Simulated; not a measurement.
# O8Ag4Al4, a composed functional: a self-consistent calculation at fixed positions

Program: an electronic-structure code (development build), plane waves with its own PAW datasets. The cell is a crystal's, with a point defect. It was generated, and needn't be a real material.

## Input

Lengths are in Å, energies in eV and positions fractional. Keys for the starting density, mixing and convergence are left out.

```yaml
crystal:
  lattice:
    - [5.479303, 0.011554, 0.036593]
    - [0.014851, 7.094564, 0.09844]
    - [0.036219, 0.075804, 5.239794]
  atoms:
    - { symbol: O, position: [0.131909, 0.676653, 0.438334] }
    - { symbol: O, position: [0.882825, 0.317556, 0.933308] }
    - { symbol: O, position: [0.351633, 0.188824, 0.96411] }
    - { symbol: O, position: [0.640029, 0.811198, 0.427516] }
    - { symbol: O, position: [0.026168, 0.063328, 0.33284] }
    - { symbol: O, position: [0.96143, 0.933164, 0.796238] }
    - { symbol: O, position: [0.462412, 0.567187, 0.8277] }
    - { symbol: O, position: [0.550786, 0.441362, 0.347641] }
    - { symbol: Ag, position: [0.068344, 0.627079, 0.995182] }
    - { symbol: Ag, position: [0.96219, 0.367673, 0.506409] }
    - { symbol: Ag, position: [0.442945, 0.123385, 0.490005] }
    - { symbol: Al, position: [0.566031, 0.884066, 0.988231] }
    - { symbol: Al, position: [0.04823, 0.12094, 0.994714] }
    - { symbol: Al, position: [0.919264, 0.864927, 0.485241] }
    - { symbol: Al, position: [0.453231, 0.61634, 0.496425] }
    - { symbol: Ag, position: [0.548079, 0.369625, 0.012001] }
kpoints:
  mp_grid: { grid: [4, 3, 4], shift: [0.5, 0.0, 0.5] }
magnetization:
  spin_polarized: false
scf:
  occupations: { method: fermi_dirac }
  lower_state_search: "off"
hamiltonian:
  pseudopotentials: { kind: paw }
  xc: { exchange: { rpw86: 0.23, b88: 0.77 }, correlation: pbe }
basis:
  ecutwfc: 420
```

## Result

- Free energy: -37181.5099 eV per cell, -2323.8444 eV per atom (its zero depends on the PAW datasets)
- Energy extrapolated to zero smearing: -37181.4003 eV per cell
- Valence electrons: 136
- k-points at the start of the run: 24
- Spin: not polarised

Electrons near each atom are the smooth valence density's integral over a sphere (radii in Å: O 0.95, Ag 1.40, Al 1.40). The spheres may overlap, only waves up to 11 Å⁻¹ are summed, and the values aren't ionic charges.

| Atom | Electrons |
|---|---|
| O 1 | 5.76 |
| O 2 | 5.81 |
| O 3 | 5.90 |
| O 4 | 5.89 |
| O 5 | 5.82 |
| O 6 | 5.80 |
| O 7 | 5.86 |
| O 8 | 5.91 |
| Ag 9 | 17.92 |
| Ag 10 | 17.95 |
| Ag 11 | 17.87 |
| Al 12 | 1.63 |
| Al 13 | 4.60 |
| Al 14 | 5.24 |
| Al 15 | 5.05 |
| Ag 16 | 20.03 |

Long-wave Fourier components of the smooth valence density, as the integral over the cell of the density times exp(-iG·r), in electrons:

| h k l | d, Å | Re | Im |
|---|---|---|---|
| 0 1 0 | 7.092 | -21.1 | -22.1 |
| 1 0 0 | 5.479 | 1.25 | -3.14 |
| 0 0 1 | 5.238 | -1.67 | -1.28 |
| 1 1 0 | 4.344 | 0.09 | 13.3 |
| 1 -1 0 | 4.328 | -10.6 | -21.4 |
| 0 1 1 | 4.272 | -21.5 | 5.10 |
| 0 1 -1 | 4.158 | -18.1 | 6.71 |
| 1 0 1 | 3.812 | -0.88 | 1.80 |
| 1 0 -1 | 3.761 | -1.55 | -5.54 |
| 0 2 0 | 3.546 | -1.82 | -0.70 |
| 1 1 1 | 3.391 | 22.5 | 21.1 |
| 1 -1 -1 | 3.347 | 12.5 | -13.4 |
| 1 -1 1 | 3.325 | 4.92 | -14.9 |
| 1 1 -1 | 3.299 | 23.0 | 19.5 |

This state isn't known to be the ground state.
